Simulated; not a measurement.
# Ba2Si12, PBE: a self-consistent calculation at fixed positions

Program: an electronic-structure code (development build), plane waves with its own PAW datasets. The cell matches entry 8103027 of the Crystallography Open Database, at 1.048 times its volume per atom.

## Input

Lengths are in Å, energies in eV and positions fractional. Keys for the starting density, mixing and convergence are left out.

```yaml
crystal:
  lattice:
    - [4.549978, 0.0, 0.0]
    - [2.274989, -5.266217, 0.0]
    - [0.0, 0.0, -12.153254]
  atoms:
    - { symbol: Ba, position: [0.27449, 0.45102, 0.75] }
    - { symbol: Ba, position: [0.72551, 0.54898, 0.25] }
    - { symbol: Si, position: [0.24696, 0.50608, 0.46261] }
    - { symbol: Si, position: [0.75304, 0.49392, 0.96261] }
    - { symbol: Si, position: [0.75304, 0.49392, 0.53739] }
    - { symbol: Si, position: [0.24696, 0.50608, 0.03739] }
    - { symbol: Si, position: [0.55896, 0.88208, 0.64682] }
    - { symbol: Si, position: [0.44104, 0.11792, 0.14682] }
    - { symbol: Si, position: [0.44104, 0.11792, 0.35318] }
    - { symbol: Si, position: [0.55896, 0.88208, 0.85318] }
    - { symbol: Si, position: [0.02354, 0.95292, 0.40181] }
    - { symbol: Si, position: [0.97646, 0.04708, 0.90181] }
    - { symbol: Si, position: [0.97646, 0.04708, 0.59819] }
    - { symbol: Si, position: [0.02354, 0.95292, 0.09819] }
kpoints:
  mp_grid: { grid: [4, 4, 2], shift: [0.0, 0.5, 0.0] }
magnetization:
  spin_polarized: false
scf:
  occupations: { method: fermi_dirac }
  lower_state_search: "off"
hamiltonian:
  pseudopotentials: { kind: paw }
  xc: pbe
basis:
  ecutwfc: 420
```

## Result

- Free energy: -19530.0428 eV per cell, -1395.0031 eV per atom (its zero depends on the PAW datasets)
- Energy extrapolated to zero smearing: -19529.9620 eV per cell
- Valence electrons: 68
- k-points at the start of the run: 12
- Spin: not polarised

Electrons near each atom are the smooth valence density's integral over a sphere (radii in Å: Ba 1.40, Si 1.40). The spheres may overlap, only waves up to 11 Å⁻¹ are summed, and the values aren't ionic charges.

| Atom | Electrons |
|---|---|
| Ba 1 | 7.41 |
| Ba 2 | 7.41 |
| Si 3 | 3.40 |
| Si 4 | 3.40 |
| Si 5 | 3.40 |
| Si 6 | 3.40 |
| Si 7 | 3.36 |
| Si 8 | 3.36 |
| Si 9 | 3.36 |
| Si 10 | 3.36 |
| Si 11 | 3.33 |
| Si 12 | 3.33 |
| Si 13 | 3.33 |
| Si 14 | 3.33 |

Long-wave Fourier components of the smooth valence density, as its integral over the cell times exp(-iG·r), in electrons:

| h k l | d, Å | Re | Im |
|---|---|---|---|
| 0 0 2 | 6.077 | -3.46 | 0.00 |
| 0 1 0 | 5.266 | -5.36 | 0.00 |
| 0 1 1 | 4.832 | 0.25 | 0.00 |
| 0 1 -1 | 4.832 | -0.25 | 0.00 |
| 1 0 0 | 4.177 | -1.10 | 0.00 |
| 1 1 0 | 4.177 | -1.10 | 0.00 |
| 0 1 2 | 3.980 | 3.76 | 0.00 |
| 0 1 -2 | 3.980 | 3.76 | 0.00 |
| 1 0 1 | 3.950 | 5.49 | 0.00 |
| 1 0 -1 | 3.950 | -5.49 | 0.00 |
| 1 1 1 | 3.950 | -5.49 | 0.00 |
| 1 1 -1 | 3.950 | 5.49 | 0.00 |
| 1 0 2 | 3.442 | 4.90 | 0.00 |
| 1 0 -2 | 3.442 | 4.90 | 0.00 |

This state isn't known to be the ground state.
